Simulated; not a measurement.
# Ag2Cd4Ga2S8, PBE: a self-consistent calculation at fixed positions

Program: an electronic-structure code (development build), plane waves with its own PAW datasets. The cell is a crystal's, with a point defect. It was generated, and needn't be a real material.

## Input

Lengths are in Å, energies in eV and positions fractional. Keys for the starting density, mixing and convergence are left out.

```yaml
crystal:
  lattice:
    - [8.142831, -0.012803, 0.149359]
    - [-0.010916, 6.681724, 0.029113]
    - [0.121135, 0.027695, 6.545344]
  atoms:
    - { symbol: Ag, position: [0.99173, 0.370395, 0.514394] }
    - { symbol: Ag, position: [0.496632, 0.67255, 0.050133] }
    - { symbol: Cd, position: [0.250355, 0.816397, 0.512028] }
    - { symbol: Ga, position: [0.273612, 0.157515, 0.01953] }
    - { symbol: Cd, position: [0.732695, 0.835346, 0.507028] }
    - { symbol: Cd, position: [0.756186, 0.213783, 0.029442] }
    - { symbol: Cd, position: [0.493812, 0.336311, 0.5098] }
    - { symbol: Ga, position: [0.001528, 0.671366, 0.96195] }
    - { symbol: S, position: [0.264125, 0.148575, 0.435438] }
    - { symbol: S, position: [0.233821, 0.798697, 0.929702] }
    - { symbol: S, position: [0.710601, 0.157705, 0.376093] }
    - { symbol: S, position: [0.775179, 0.834232, 0.901424] }
    - { symbol: S, position: [0.006501, 0.674579, 0.405099] }
    - { symbol: S, position: [0.48881, 0.313464, 0.849864] }
    - { symbol: S, position: [0.521984, 0.673371, 0.362492] }
    - { symbol: S, position: [0.993562, 0.34361, 0.918395] }
kpoints:
  mp_grid: { grid: [3, 3, 3], shift: [0.5, 0.0, 0.5] }
magnetization:
  spin_polarized: false
scf:
  occupations: { method: fermi_dirac }
  lower_state_search: "off"
hamiltonian:
  pseudopotentials: { kind: paw }
  xc: pbe
basis:
  ecutwfc: 420
```

## Result

- Free energy: -62984.0398 eV per cell, -3936.5025 eV per atom (its zero depends on the PAW datasets)
- Energy extrapolated to zero smearing: -62984.0214 eV per cell
- Valence electrons: 192
- k-points at the start of the run: 14
- Spin: not polarised

Electrons near each atom are the smooth valence density's integral over a sphere (radii in Å: Ag 1.40, Cd 1.40, Ga 1.40, S 1.32). The spheres may overlap, only waves up to 11 Å⁻¹ are summed, and the values aren't ionic charges.

| Atom | Electrons |
|---|---|
| Ag 1 | 18.21 |
| Ag 2 | 18.39 |
| Cd 3 | 18.97 |
| Ga 4 | 11.76 |
| Cd 5 | 19.01 |
| Cd 6 | 19.02 |
| Cd 7 | 19.26 |
| Ga 8 | 12.48 |
| S 9 | 5.46 |
| S 10 | 5.52 |
| S 11 | 5.63 |
| S 12 | 5.39 |
| S 13 | 5.61 |
| S 14 | 5.49 |
| S 15 | 5.86 |
| S 16 | 5.52 |

Long-wave Fourier components of the smooth valence density, as the integral over the cell of the density times exp(-iG·r), in electrons:

| h k l | d, Å | Re | Im |
|---|---|---|---|
| 1 0 0 | 8.139 | -10.0 | 6.57 |
| 0 1 0 | 6.681 | -7.30 | 3.29 |
| 0 0 1 | 6.542 | -14.1 | -3.28 |
| 1 0 1 | 5.193 | 3.12 | 14.9 |
| 1 -1 0 | 5.173 | -11.7 | -0.01 |
| 1 1 0 | 5.155 | 6.07 | 0.17 |
| 1 0 -1 | 5.010 | -3.70 | -3.37 |
| 0 1 1 | 4.695 | 0.84 | -6.38 |
| 0 1 -1 | 4.654 | 0.15 | -2.95 |
| 1 1 1 | 4.110 | 4.05 | -13.5 |
| 1 -1 1 | 4.091 | 4.78 | 3.05 |
| 2 0 0 | 4.069 | -0.15 | 2.86 |
| 1 -1 -1 | 4.025 | -10.5 | 4.21 |
| 1 1 -1 | 3.991 | 19.6 | -1.80 |

This state isn't known to be the ground state.
